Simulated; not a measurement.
# Tl2Ca3Cl2O6, PBE: a self-consistent calculation at fixed positions

Program: an electronic-structure code (development build), plane waves with its own PAW datasets. The cell is a crystal's, with a point defect. It was generated, and needn't be a real material.

## Input

Lengths are in Å, energies in eV and positions fractional. Keys for the starting density, mixing and convergence are left out.

```yaml
crystal:
  lattice:
    - [3.968377, -0.137782, -0.070456]
    - [-2.103511, 3.512291, -0.020877]
    - [-0.338005, -0.310796, 18.369632]
  atoms:
    - { symbol: Tl, position: [0.667516, 0.335738, 0.747829] }
    - { symbol: Tl, position: [0.317397, 0.669772, 0.249466] }
    - { symbol: Ca, position: [0.331005, 0.651646, 0.610475] }
    - { symbol: Ca, position: [0.666548, 0.319273, 0.107585] }
    - { symbol: Ca, position: [0.338309, 0.675316, 0.891454] }
    - { symbol: Cl, position: [0.990155, 0.003549, 0.50002] }
    - { symbol: Cl, position: [0.995418, 0.99071, 0.999207] }
    - { symbol: O, position: [0.676927, 0.322696, 0.633874] }
    - { symbol: O, position: [0.336587, 0.668386, 0.134806] }
    - { symbol: O, position: [0.656883, 0.331196, 0.867286] }
    - { symbol: O, position: [0.335876, 0.672618, 0.366318] }
    - { symbol: O, position: [0.325447, 0.664616, 0.750766] }
    - { symbol: O, position: [0.659041, 0.323838, 0.251537] }
kpoints:
  mp_grid: { grid: [5, 5, 1], shift: [0.5, 0.5, 0.0] }
magnetization:
  spin_polarized: false
scf:
  occupations: { method: fermi_dirac, width: 0.0429 }
  lower_state_search: "off"
hamiltonian:
  pseudopotentials: { kind: paw }
  xc: pbe
basis:
  ecutwfc: 420
```

## Result

- Free energy: -33906.1521 eV per cell, -2608.1655 eV per atom (its zero depends on the PAW datasets)
- Energy extrapolated to zero smearing: -33906.0963 eV per cell
- Valence electrons: 106
- k-points at the start of the run: 13
- Spin: not polarised

Electrons near each atom are the smooth valence density's integral over a sphere (radii in Å: Tl 1.40, Ca 1.40, Cl 1.28, O 0.95). The spheres may overlap, only waves up to 11 Å⁻¹ are summed, and the values aren't ionic charges.

| Atom | Electrons |
|---|---|
| Tl 1 | 11.41 |
| Tl 2 | 11.37 |
| Ca 3 | 8.51 |
| Ca 4 | 8.51 |
| Ca 5 | 8.51 |
| Cl 6 | 6.04 |
| Cl 7 | 6.25 |
| O 8 | 5.63 |
| O 9 | 5.64 |
| O 10 | 5.62 |
| O 11 | 5.22 |
| O 12 | 5.60 |
| O 13 | 5.52 |

Long-wave Fourier components of the smooth valence density, as its integral over the cell times exp(-iG·r), in electrons:

| h k l | d, Å | Re | Im |
|---|---|---|---|
| 0 0 1 | 18.352 | 7.47 | 6.27 |
| 0 0 2 | 9.176 | -19.5 | -9.03 |
| 0 0 3 | 6.117 | -3.12 | 7.35 |
| 0 0 4 | 4.588 | -1.31 | -1.98 |
| 0 0 5 | 3.671 | -7.03 | -2.12 |
| 1 -1 0 | 3.540 | -25.3 | 5.54 |
| 1 -1 -1 | 3.486 | -9.61 | -3.59 |
| 1 -1 1 | 3.465 | 4.26 | -5.72 |
| 0 1 0 | 3.436 | -22.5 | 4.76 |
| 0 1 -1 | 3.399 | -8.98 | -0.35 |
| 0 1 1 | 3.356 | 5.58 | -6.15 |
| 1 0 0 | 3.331 | -22.7 | -5.12 |
| 1 -1 -2 | 3.320 | 24.4 | -2.04 |
| 1 0 -1 | 3.306 | 4.47 | 5.75 |

This state isn't known to be the ground state.
